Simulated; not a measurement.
# NdCuGa3, PBE: a self-consistent calculation at fixed positions

Program: an electronic-structure code (development build), plane waves with its own PAW datasets. The cell matches entry 4344618 of the Crystallography Open Database, at 0.986 times its volume per atom.

## Input

Lengths are in Å, energies in eV and positions fractional. Keys for the starting density, mixing and convergence are left out.

```yaml
crystal:
  lattice:
    - [-2.08573042, 2.08573042, 5.17986495]
    - [2.08573042, -2.08573042, 5.17986495]
    - [2.08573042, 2.08573042, -5.17986495]
  atoms:
    - { symbol: Nd, position: [0.5691, 0.5691, 0.0] }
    - { symbol: Cu, position: [0.1834, 0.1834, 0.0] }
    - { symbol: Ga, position: [0.9558, 0.9558, 0.0] }
    - { symbol: Ga, position: [0.8197, 0.3197, 0.5] }
    - { symbol: Ga, position: [0.3197, 0.8197, 0.5] }
kpoints:
  mp_grid: { grid: [5, 5, 6], shift: [0.5, 0.5, 0.5] }
magnetization:
  spin_polarized: true
scf:
  occupations: { method: fermi_dirac }
hamiltonian:
  pseudopotentials: { kind: paw }
  xc: pbe
basis:
  ecutwfc: 420
```

## Result

- Free energy: -25307.5563 eV per cell, -5061.5113 eV per atom (its zero depends on the PAW datasets)
- Energy extrapolated to zero smearing: -25307.4865 eV per cell
- Valence electrons: 72
- k-points at the start of the run: 45
- Spin: collinear
- Total spin moment of the cell: about 3.4 μB

Electrons near each atom are the smooth valence density's integral over a sphere (radii in Å: Nd 1.40, Cu 1.40, Ga 1.40). The spheres may overlap, only waves up to 11 Å⁻¹ are summed, and the values aren't ionic charges. The spin moments are the program's own, from other spheres that don't overlap.

| Atom | Electrons | Spin moment, μB |
|---|---|---|
| Nd 1 | 11.52 | 3.25 |
| Cu 2 | 18.86 | 0.00 |
| Ga 3 | 12.48 | -0.01 |
| Ga 4 | 12.29 | -0.01 |
| Ga 5 | 12.29 | -0.01 |

Long-wave Fourier components of the smooth valence density, as the integral over the cell of the density times exp(-iG·r), in electrons:

| h k l | d, Å | Re | Im |
|---|---|---|---|
| 1 1 -1 | 5.180 | -9.60 | 2.44 |
| 0 1 0 | 3.869 | 8.65 | -8.27 |
| 0 1 -1 | 3.869 | 8.66 | -8.27 |
| 1 0 0 | 3.869 | 8.65 | -8.27 |
| 1 0 -1 | 3.869 | 8.66 | -8.27 |
| 0 0 1 | 2.950 | 11.8 | 0.00 |
| 1 -1 0 | 2.950 | 11.8 | 0.00 |
| 1 2 -2 | 2.660 | -8.80 | 15.9 |
| 1 2 -1 | 2.660 | -8.80 | 15.9 |
| 2 1 -2 | 2.660 | -8.80 | 15.9 |
| 2 1 -1 | 2.660 | -8.80 | 15.9 |
| 2 2 -2 | 2.590 | -1.56 | -0.68 |
| 0 2 -1 | 2.563 | 12.0 | -22.3 |
| 1 1 0 | 2.563 | 12.0 | -22.3 |

This state isn't known to be the ground state. An open f shell has many self-consistent states, and a run often ends in a higher one.
